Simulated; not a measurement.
# KZn7Se8, r2SCAN: a self-consistent calculation at fixed positions

Program: an electronic-structure code (development build), plane waves with its own PAW datasets. The cell is a crystal's, with a point defect. It was generated, and needn't be a real material.

## Input

Lengths are in Å, energies in eV and positions fractional. Keys for the starting density, mixing and convergence are left out.

```yaml
crystal:
  lattice:
    - [0.0, 5.68099794, 5.68099794]
    - [5.68099794, 0.0, 5.68099794]
    - [5.68099794, 5.68099794, 0.0]
  atoms:
    - { symbol: K, position: [0.0, 0.0, 0.0] }
    - { symbol: Zn, position: [0.0, 0.0, 0.5] }
    - { symbol: Zn, position: [0.0, 0.5, 0.0] }
    - { symbol: Zn, position: [0.0, 0.5, 0.5] }
    - { symbol: Zn, position: [0.5, 0.0, 0.0] }
    - { symbol: Zn, position: [0.5, 0.0, 0.5] }
    - { symbol: Zn, position: [0.5, 0.5, 0.0] }
    - { symbol: Zn, position: [0.5, 0.5, 0.5] }
    - { symbol: Se, position: [0.131290072, 0.131290072, 0.131290072], spin: 0.25 }
    - { symbol: Se, position: [0.131290072, 0.131290072, 0.606129785], spin: 0.25 }
    - { symbol: Se, position: [0.131290072, 0.606129785, 0.131290072], spin: 0.25 }
    - { symbol: Se, position: [0.125, 0.625, 0.625] }
    - { symbol: Se, position: [0.606129785, 0.131290072, 0.131290072], spin: 0.25 }
    - { symbol: Se, position: [0.625, 0.125, 0.625] }
    - { symbol: Se, position: [0.625, 0.625, 0.125] }
    - { symbol: Se, position: [0.625, 0.625, 0.625] }
kpoints:
  mp_grid: { grid: [3, 3, 3], shift: [0.0, 0.0, 0.0] }
magnetization:
  spin_polarized: true
scf:
  occupations: { method: fermi_dirac, width: 0.0904 }
hamiltonian:
  pseudopotentials: { kind: paw }
  xc: r2scan
basis:
  ecutwfc: 500
```

## Result

- Free energy: -68657.4236 eV per cell, -4291.0890 eV per atom (its zero depends on the PAW datasets)
- Energy extrapolated to zero smearing: -68657.3410 eV per cell
- Valence electrons: 221
- k-points at the start of the run: 4
- Spin: collinear

Electrons near each atom are the smooth valence density's integral over a sphere (radii in Å: K 1.40, Zn 1.40, Se 1.40). The spheres may overlap, only waves up to 11 Å⁻¹ are summed, and the values aren't ionic charges. The spin moments are the program's own, from other spheres that don't overlap.

| Atom | Electrons | Spin moment, μB |
|---|---|---|
| K 1 | 8.16 | 0.03 |
| Zn 2 | 11.27 | 0.00 |
| Zn 3 | 11.27 | 0.00 |
| Zn 4 | 11.27 | 0.00 |
| Zn 5 | 11.27 | 0.00 |
| Zn 6 | 11.27 | 0.00 |
| Zn 7 | 11.27 | 0.00 |
| Zn 8 | 11.24 | 0.00 |
| Se 9 | 15.20 | 0.09 |
| Se 10 | 15.20 | 0.09 |
| Se 11 | 15.20 | 0.09 |
| Se 12 | 15.13 | 0.01 |
| Se 13 | 15.20 | 0.09 |
| Se 14 | 15.13 | 0.01 |
| Se 15 | 15.13 | 0.01 |
| Se 16 | 15.13 | 0.01 |

Long-wave Fourier components of the smooth valence density, as its integral over the cell times exp(-iG·r), in electrons:

| h k l | d, Å | Re | Im |
|---|---|---|---|
| 0 0 1 | 6.560 | -5.54 | -2.59 |
| 0 1 0 | 6.560 | -5.54 | -2.59 |
| 1 0 0 | 6.560 | -5.54 | -2.59 |
| 1 1 1 | 6.560 | -5.54 | 2.59 |
| 0 1 1 | 5.681 | -7.75 | 0.00 |
| 1 0 1 | 5.681 | -7.75 | 0.00 |
| 1 1 0 | 5.681 | -7.75 | 0.00 |
| 0 1 -1 | 4.017 | -2.90 | 0.00 |
| 1 0 -1 | 4.017 | -2.90 | 0.00 |
| 1 1 2 | 4.017 | -2.90 | 0.00 |
| 1 2 1 | 4.017 | -2.90 | 0.00 |
| 1 -1 0 | 4.017 | -2.90 | 0.00 |
| 2 1 1 | 4.017 | -2.90 | 0.00 |
| 0 1 2 | 3.426 | -3.72 | 0.94 |

This state isn't known to be the ground state.
